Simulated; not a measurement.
# MgPd, a composed functional: a self-consistent calculation at fixed positions

Program: an electronic-structure code (development build), plane waves with its own PAW datasets. The cell is a known structure type with other elements put in, at an estimated volume. It was generated, and needn't be a real material.

## Input

Lengths are in Å, energies in eV and positions fractional. Keys for the starting density, mixing and convergence are left out.

```yaml
crystal:
  lattice:
    - [0.0, 2.26323447, 2.26323447]
    - [2.26323447, 0.0, 2.26323447]
    - [2.26323447, 2.26323447, 0.0]
  atoms:
    - { symbol: Mg, position: [0.0, 0.0, 0.0] }
    - { symbol: Pd, position: [0.5, 0.5, 0.5] }
kpoints:
  mp_grid: { grid: [7, 7, 7], shift: [0.0, 0.0, 0.0] }
magnetization:
  spin_polarized: false
scf:
  occupations: { method: fermi_dirac }
  lower_state_search: "off"
hamiltonian:
  pseudopotentials: { kind: paw }
  xc: { exchange: rpbe, correlation: pbe }
basis:
  ecutwfc: 420
```

## Result

- Free energy: -8904.8795 eV per cell, -4452.4397 eV per atom (its zero depends on the PAW datasets)
- Energy extrapolated to zero smearing: -8904.8684 eV per cell
- Valence electrons: 28
- k-points at the start of the run: 20
- Spin: not polarised

Electrons near each atom are the smooth valence density's integral over a sphere (radii in Å: Mg 1.40, Pd 1.40). The spheres may overlap, only waves up to 11 Å⁻¹ are summed, and the values aren't ionic charges.

| Atom | Electrons |
|---|---|
| Mg 1 | 10.67 |
| Pd 2 | 17.89 |

Long-wave Fourier components of the smooth valence density, as its integral over the cell times exp(-iG·r), in electrons:

| h k l | d, Å | Re | Im |
|---|---|---|---|
| 0 0 1 | 2.613 | -3.68 | 0.00 |
| 0 1 0 | 2.613 | -3.68 | 0.00 |
| 1 0 0 | 2.613 | -3.68 | 0.00 |
| 1 1 1 | 2.613 | -3.68 | 0.00 |
| 0 1 1 | 2.263 | 14.9 | 0.00 |
| 1 0 1 | 2.263 | 14.9 | 0.00 |
| 1 1 0 | 2.263 | 14.9 | 0.00 |
| 0 1 -1 | 1.600 | 9.79 | 0.00 |
| 1 0 -1 | 1.600 | 9.79 | 0.00 |
| 1 1 2 | 1.600 | 9.79 | 0.00 |
| 1 -1 0 | 1.600 | 9.79 | 0.00 |
| 1 2 1 | 1.600 | 9.79 | 0.00 |
| 2 1 1 | 1.600 | 9.79 | 0.00 |
| 0 1 2 | 1.365 | 0.86 | 0.00 |

This state isn't known to be the ground state.
